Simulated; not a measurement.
# TlSc3B, r2SCAN: a self-consistent calculation at fixed positions

Program: an electronic-structure code (development build), plane waves with its own PAW datasets. The cell is strained, with displaced atoms. It was generated, and needn't be a real material.

## Input

Lengths are in Å, energies in eV and positions fractional. Keys for the starting density, mixing and convergence are left out.

```yaml
crystal:
  lattice:
    - [4.584624, 0.025935, 0.057367]
    - [0.025935, 4.532716, 0.041262]
    - [0.057367, 0.041262, 4.662002]
  atoms:
    - { symbol: Tl, position: [0.016781, 0.993275, 0.005139] }
    - { symbol: Sc, position: [0.995425, 0.519636, 0.497053] }
    - { symbol: Sc, position: [0.497696, 0.989129, 0.534111] }
    - { symbol: Sc, position: [0.462191, 0.557644, 0.991729] }
    - { symbol: B, position: [0.530937, 0.539626, 0.478532] }
kpoints:
  mp_grid: { grid: [4, 4, 4], shift: [0.5, 0.5, 0.5] }
magnetization:
  spin_polarized: false
scf:
  occupations: { method: fermi_dirac }
  lower_state_search: "off"
hamiltonian:
  pseudopotentials: { kind: paw }
  xc: r2scan
basis:
  ecutwfc: 500
```

## Result

- Free energy: -18038.3125 eV per cell, -3607.6625 eV per atom (its zero depends on the PAW datasets)
- Energy extrapolated to zero smearing: -18038.2576 eV per cell
- Valence electrons: 49
- k-points at the start of the run: 32
- Spin: not polarised

Electrons near each atom are the smooth valence density's integral over a sphere (radii in Å: Tl 1.40, Sc 1.40, B 1.15). The spheres may overlap, only waves up to 11 Å⁻¹ are summed, and the values aren't ionic charges.

| Atom | Electrons |
|---|---|
| Tl 1 | 11.49 |
| Sc 2 | 9.66 |
| Sc 3 | 9.73 |
| Sc 4 | 9.63 |
| B 5 | 3.08 |

Long-wave Fourier components of the smooth valence density, as its integral over the cell times exp(-iG·r), in electrons:

| h k l | d, Å | Re | Im |
|---|---|---|---|
| 0 0 1 | 4.660 | -0.76 | 1.42 |
| 1 0 0 | 4.583 | -0.74 | -2.39 |
| 0 1 0 | 4.532 | -0.29 | 5.59 |
| 1 0 1 | 3.309 | 2.81 | -4.78 |
| 0 1 1 | 3.278 | 2.99 | 2.13 |
| 1 1 0 | 3.240 | 2.44 | -2.04 |
| 1 0 -1 | 3.228 | 2.43 | -0.91 |
| 0 1 -1 | 3.221 | 3.21 | -0.26 |
| 1 -1 0 | 3.205 | 1.35 | 2.09 |
| 1 1 1 | 2.699 | 22.0 | -1.76 |
| 1 -1 1 | 2.647 | 20.1 | 1.56 |
| 1 -1 -1 | 2.635 | 20.5 | 3.92 |
| 1 1 -1 | 2.624 | 21.2 | 0.52 |
| 0 0 2 | 2.330 | 20.0 | -1.47 |

This state isn't known to be the ground state.
